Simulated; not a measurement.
# K2S2Au2, PBE: a self-consistent calculation at fixed positions

Program: an electronic-structure code (development build), plane waves with its own PAW datasets. The cell is a crystal's, with a point defect. It was generated, and needn't be a real material.

## Input

Lengths are in Å, energies in eV and positions fractional. Keys for the starting density, mixing and convergence are left out.

```yaml
crystal:
  lattice:
    - [3.191534, 4.056272, 0.064354]
    - [3.061243, -3.951641, -0.083441]
    - [0.019741, -0.122755, -6.457156]
  atoms:
    - { symbol: K, position: [0.368478, 0.636267, 0.736485] }
    - { symbol: K, position: [0.588102, 0.388391, 0.250215] }
    - { symbol: S, position: [0.009025, 0.02222, 0.981797] }
    - { symbol: Au, position: [0.956372, 0.991534, 0.474543] }
    - { symbol: Au, position: [0.824385, 0.210004, 0.784724] }
    - { symbol: S, position: [0.215591, 0.804354, 0.277962] }
kpoints:
  mp_grid: { grid: [4, 4, 3], shift: [0.0, 0.0, 0.0] }
magnetization:
  spin_polarized: false
scf:
  occupations: { method: fermi_dirac, width: 0.0535 }
  lower_state_search: "off"
hamiltonian:
  pseudopotentials: { kind: paw }
  xc: pbe
basis:
  ecutwfc: 420
```

## Result

- Free energy: -31178.6331 eV per cell, -5196.4389 eV per atom (its zero depends on the PAW datasets)
- Energy extrapolated to zero smearing: -31178.6331 eV per cell
- Valence electrons: 68
- k-points at the start of the run: 26
- Spin: not polarised

Electrons near each atom are the smooth valence density's integral over a sphere (radii in Å: K 1.40, S 1.32, Au 1.40). The spheres may overlap, only waves up to 11 Å⁻¹ are summed, and the values aren't ionic charges.

| Atom | Electrons |
|---|---|
| K 1 | 7.85 |
| K 2 | 7.85 |
| S 3 | 5.98 |
| Au 4 | 17.98 |
| Au 5 | 18.36 |
| S 6 | 5.38 |

Long-wave Fourier components of the smooth valence density, as the integral over the cell of the density times exp(-iG·r), in electrons:

| h k l | d, Å | Re | Im |
|---|---|---|---|
| 0 0 1 | 6.454 | -9.63 | 9.35 |
| 1 0 0 | 5.006 | 17.2 | 12.2 |
| 0 1 0 | 4.848 | 15.7 | -9.91 |
| 1 -1 0 | 4.000 | 4.86 | 11.1 |
| 1 0 -1 | 3.990 | -0.61 | -5.10 |
| 0 1 1 | 3.930 | -1.06 | -4.14 |
| 1 0 1 | 3.922 | -15.7 | 4.58 |
| 0 1 -1 | 3.825 | -17.6 | -6.29 |
| 1 -1 -1 | 3.459 | 9.62 | 9.93 |
| 1 -1 1 | 3.344 | -30.8 | -11.5 |
| 0 0 2 | 3.227 | -10.0 | 10.0 |
| 1 1 0 | 3.125 | 38.8 | 1.07 |
| 1 1 1 | 2.821 | -3.14 | 2.59 |
| 1 1 -1 | 2.805 | -10.1 | -11.2 |

This state isn't known to be the ground state.
